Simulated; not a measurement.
# Cd2Se8Mn4, PBE: a self-consistent calculation at fixed positions

Program: an electronic-structure code (development build), plane waves with its own PAW datasets. The cell is a known structure type with other elements put in, then strained and with its atoms displaced. It was generated, and needn't be a real material.

## Input

Lengths are in Å, energies in eV and positions fractional. Keys for the starting density, mixing and convergence are left out.

```yaml
crystal:
  lattice:
    - [-0.03098, 5.451548, 5.484786]
    - [5.430476, 0.080225, 5.373581]
    - [5.484594, 5.394461, 0.026106]
  atoms:
    - { symbol: Cd, position: [0.994752, 0.002175, 0.99769] }
    - { symbol: Cd, position: [0.25535, 0.248932, 0.25144] }
    - { symbol: Se, position: [0.379552, 0.386869, 0.382566] }
    - { symbol: Se, position: [0.391142, 0.875016, 0.862124] }
    - { symbol: Se, position: [0.390526, 0.375035, 0.855972] }
    - { symbol: Se, position: [0.868979, 0.391008, 0.866013] }
    - { symbol: Se, position: [0.853097, 0.386937, 0.376293] }
    - { symbol: Se, position: [0.866915, 0.869353, 0.874219] }
    - { symbol: Se, position: [0.371075, 0.855793, 0.382006] }
    - { symbol: Se, position: [0.862568, 0.871528, 0.397993] }
    - { symbol: Mn, position: [0.627359, 0.629981, 0.62237] }
    - { symbol: Mn, position: [0.118939, 0.625783, 0.629508] }
    - { symbol: Mn, position: [0.626605, 0.625979, 0.122364] }
    - { symbol: Mn, position: [0.627474, 0.111562, 0.625374] }
kpoints:
  mp_grid: { grid: [3, 3, 3], shift: [0.5, 0.0, 0.5] }
magnetization:
  spin_polarized: false
scf:
  occupations: { method: fermi_dirac }
  lower_state_search: "off"
hamiltonian:
  pseudopotentials: { kind: paw }
  xc: pbe
basis:
  ecutwfc: 420
```

## Result

- Free energy: -75856.0812 eV per cell, -5418.2915 eV per atom (its zero depends on the PAW datasets)
- Energy extrapolated to zero smearing: -75855.5766 eV per cell
- Valence electrons: 228
- k-points at the start of the run: 14
- Spin: not polarised

Electrons near each atom are the smooth valence density's integral over a sphere (radii in Å: Cd 1.40, Se 1.40, Mn 1.40). The spheres may overlap, only waves up to 11 Å⁻¹ are summed, and the values aren't ionic charges.

| Atom | Electrons |
|---|---|
| Cd 1 | 19.04 |
| Cd 2 | 19.00 |
| Se 3 | 15.01 |
| Se 4 | 15.00 |
| Se 5 | 14.99 |
| Se 6 | 15.06 |
| Se 7 | 14.97 |
| Se 8 | 15.04 |
| Se 9 | 15.03 |
| Se 10 | 15.03 |
| Mn 11 | 14.17 |
| Mn 12 | 14.15 |
| Mn 13 | 14.16 |
| Mn 14 | 14.19 |

Long-wave Fourier components of the smooth valence density, as its integral over the cell times exp(-iG·r), in electrons:

| h k l | d, Å | Re | Im |
|---|---|---|---|
| 1 0 0 | 6.339 | -6.38 | 7.76 |
| 1 1 1 | 6.292 | -4.70 | -6.61 |
| 0 0 1 | 6.250 | -6.30 | 6.99 |
| 0 1 0 | 6.168 | -4.33 | 6.63 |
| 0 1 1 | 5.473 | -0.27 | 0.05 |
| 1 1 0 | 5.414 | -1.35 | 0.78 |
| 1 0 1 | 5.381 | -0.29 | 1.59 |
| 1 0 -1 | 3.880 | 31.7 | 0.72 |
| 2 1 1 | 3.866 | 31.2 | 1.50 |
| 1 1 2 | 3.846 | 31.2 | 5.01 |
| 1 -1 0 | 3.828 | 31.1 | -0.72 |
| 1 2 1 | 3.819 | 31.5 | -1.99 |
| 0 1 -1 | 3.769 | 30.9 | -3.67 |
| 1 -1 -1 | 3.310 | 28.6 | 28.0 |

This state isn't known to be the ground state.
